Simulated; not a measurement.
# Ni4Sm2, r2SCAN +U with spin-orbit coupling: a self-consistent calculation at fixed positions

Program: an electronic-structure code (development build), plane waves with its own PAW datasets. The cell is strained, with displaced atoms. It was generated, and needn't be a real material.

## Input

Lengths are in Å, energies in eV and positions fractional. Keys for the starting density, mixing and convergence are left out.

```yaml
crystal:
  lattice:
    - [-0.062545, 3.604203, 3.659365]
    - [3.662439, -0.019997, 3.616817]
    - [3.671848, 3.571065, -0.029407]
  atoms:
    - { symbol: Ni, position: [0.642589, 0.650705, 0.588158] }
    - { symbol: Ni, position: [0.124868, 0.599546, 0.688828] }
    - { symbol: Ni, position: [0.601067, 0.659807, 0.128165] }
    - { symbol: Ni, position: [0.666771, 0.095114, 0.647464] }
    - { symbol: Sm, position: [0.034198, 0.023379, 0.937289] }
    - { symbol: Sm, position: [0.283803, 0.25002, 0.226354] }
kpoints:
  mp_grid: { grid: [4, 4, 4], shift: [0.0, 0.0, 0.5] }
magnetization:
  noncollinear: true
  spin_orbit: true
scf:
  occupations: { method: fermi_dirac }
hamiltonian:
  pseudopotentials: { kind: paw_fr }
  xc: r2scan
  hubbard:
    projectors: all-electron-ortho-atomic
    sites: [{ species: Ni, l: d, u_eff: 7.22 }]
basis:
  ecutwfc: 500
```

## Result

- Free energy: -39835.0713 eV per cell, -6639.1785 eV per atom (its zero depends on the PAW datasets)
- Energy extrapolated to zero smearing: -39834.8810 eV per cell
- Valence electrons: 104
- k-points at the start of the run: 32
- Spin: spinor wavefunctions, with every site's spin moment under 0.01 μB

Electrons near each atom are the smooth valence density's integral over a sphere (radii in Å: Ni 1.38, Sm 1.40). The spheres may overlap, only waves up to 11 Å⁻¹ are summed, and the values aren't ionic charges.

| Atom | Electrons |
|---|---|
| Ni 1 | 17.78 |
| Ni 2 | 17.82 |
| Ni 3 | 17.77 |
| Ni 4 | 17.81 |
| Sm 5 | 13.83 |
| Sm 6 | 13.84 |

Eigenvalues of the Hubbard occupation matrices (spin and orbital together):

- Ni 1 3d: 0.88 0.88 0.89 0.89 0.92 0.92 0.93 0.93 0.94 0.94
- Ni 2 3d: 0.89 0.89 0.90 0.90 0.91 0.91 0.93 0.93 0.93 0.93
- Ni 3 3d: 0.89 0.89 0.89 0.89 0.92 0.92 0.93 0.93 0.94 0.94
- Ni 4 3d: 0.89 0.89 0.89 0.89 0.92 0.92 0.93 0.93 0.94 0.94

Long-wave Fourier components of the smooth valence density, as its integral over the cell times exp(-iG·r), in electrons:

| h k l | d, Å | Re | Im |
|---|---|---|---|
| 1 0 0 | 4.266 | -10.5 | 10.5 |
| 0 0 1 | 4.215 | -5.64 | 17.2 |
| 0 1 0 | 4.201 | -6.13 | 13.3 |
| 1 1 1 | 4.171 | -15.1 | -4.37 |
| 0 1 1 | 3.698 | 0.13 | 1.03 |
| 1 1 0 | 3.652 | -6.76 | -1.12 |
| 1 0 1 | 3.597 | -0.32 | 2.45 |
| 1 0 -1 | 2.624 | 13.5 | -20.0 |
| 1 -1 0 | 2.597 | 15.2 | 10.8 |
| 1 2 1 | 2.573 | 14.3 | -3.23 |
| 2 1 1 | 2.567 | 13.3 | -3.46 |
| 1 1 2 | 2.560 | 10.8 | -9.42 |
| 0 1 -1 | 2.558 | 11.4 | -4.51 |
| 1 -1 -1 | 2.243 | 18.9 | 22.3 |

This state isn't known to be the ground state. An open f shell has many self-consistent states, and a run often ends in a higher one.
